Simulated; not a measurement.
# Cd4Se4Mn2, a composed functional: a self-consistent calculation at fixed positions

Program: an electronic-structure code (development build), plane waves with its own PAW datasets. The cell is a known structure type with other elements put in, at an estimated volume. It was generated, and needn't be a real material.

## Input

Lengths are in Å, energies in eV and positions fractional. Keys for the starting density, mixing and convergence are left out.

```yaml
crystal:
  lattice:
    - [0.0, 0.0, 5.877796]
    - [6.573404, 0.0, 0.0]
    - [3.286702, 6.129485, -2.938898]
  atoms:
    - { symbol: Cd, position: [0.14753, 0.19177, 0.29506] }
    - { symbol: Cd, position: [0.85247, 0.80823, 0.70494] }
    - { symbol: Cd, position: [0.35247, 0.48683, 0.70494] }
    - { symbol: Cd, position: [0.64753, 0.51317, 0.29506] }
    - { symbol: Se, position: [0.89752, 0.29268, 0.79504] }
    - { symbol: Se, position: [0.10248, 0.70732, 0.20496] }
    - { symbol: Se, position: [0.60248, 0.08772, 0.20496] }
    - { symbol: Se, position: [0.39752, 0.91228, 0.79504] }
    - { symbol: Mn, position: [0.25, 0.0, 0.0] }
    - { symbol: Mn, position: [0.75, 0.0, 0.0] }
kpoints:
  mp_grid: { grid: [2, 2, 2], shift: [0, 0, 0] }
magnetization:
  spin_polarized: false
scf:
  occupations: { method: fermi_dirac }
hamiltonian:
  pseudopotentials: { kind: paw }
  xc: { preset: r2scan0, exx: 0.23 }
basis:
  ecutwfc: 500
```

## Result

The hybrid ran on the mesh above. Its free energy and density were then corrected to a 4×3×3 mesh, by adding the change that an r2SCAN run showed between the two meshes.

- Free energy: -62782.1222 eV per cell, -6278.2122 eV per atom (its zero depends on the PAW datasets)
- Valence electrons: 174
- k-points at the start of the run: 5
- Spin: not polarised

Electrons near each atom are the smooth valence density's integral over a sphere (radii in Å: Cd 1.40, Se 1.40, Mn 1.40). The spheres may overlap, only waves up to 11 Å⁻¹ are summed, and the values aren't ionic charges.

| Atom | Electrons |
|---|---|
| Cd 1 | 18.55 |
| Cd 2 | 18.55 |
| Cd 3 | 18.55 |
| Cd 4 | 18.55 |
| Se 5 | 15.17 |
| Se 6 | 15.17 |
| Se 7 | 15.17 |
| Se 8 | 15.17 |
| Mn 9 | 14.96 |
| Mn 10 | 14.96 |

Long-wave Fourier components of the smooth valence density, as its integral over the cell times exp(-iG·r), in electrons:

| h k l | d, Å | Re | Im |
|---|---|---|---|
| 0 0 1 | 6.130 | 23.2 | 0.00 |
| 0 1 0 | 5.793 | 21.0 | 0.00 |
| 0 1 1 | 5.793 | 21.0 | 0.00 |
| 1 1 1 | 3.564 | -5.38 | 0.00 |
| 1 1 -1 | 3.564 | 5.38 | 0.00 |
| 1 -1 0 | 3.564 | 5.38 | 0.00 |
| 1 -1 -2 | 3.564 | -5.38 | 0.00 |
| 0 1 2 | 3.470 | 45.6 | 0.00 |
| 0 1 -1 | 3.470 | 45.6 | 0.00 |
| 0 2 1 | 3.287 | -36.3 | 0.00 |
| 0 0 2 | 3.065 | -62.0 | 0.00 |
| 2 0 -1 | 2.939 | 75.4 | 0.00 |
| 0 2 0 | 2.897 | 18.0 | 0.00 |
| 0 2 2 | 2.897 | 18.0 | 0.00 |

This state isn't known to be the ground state.
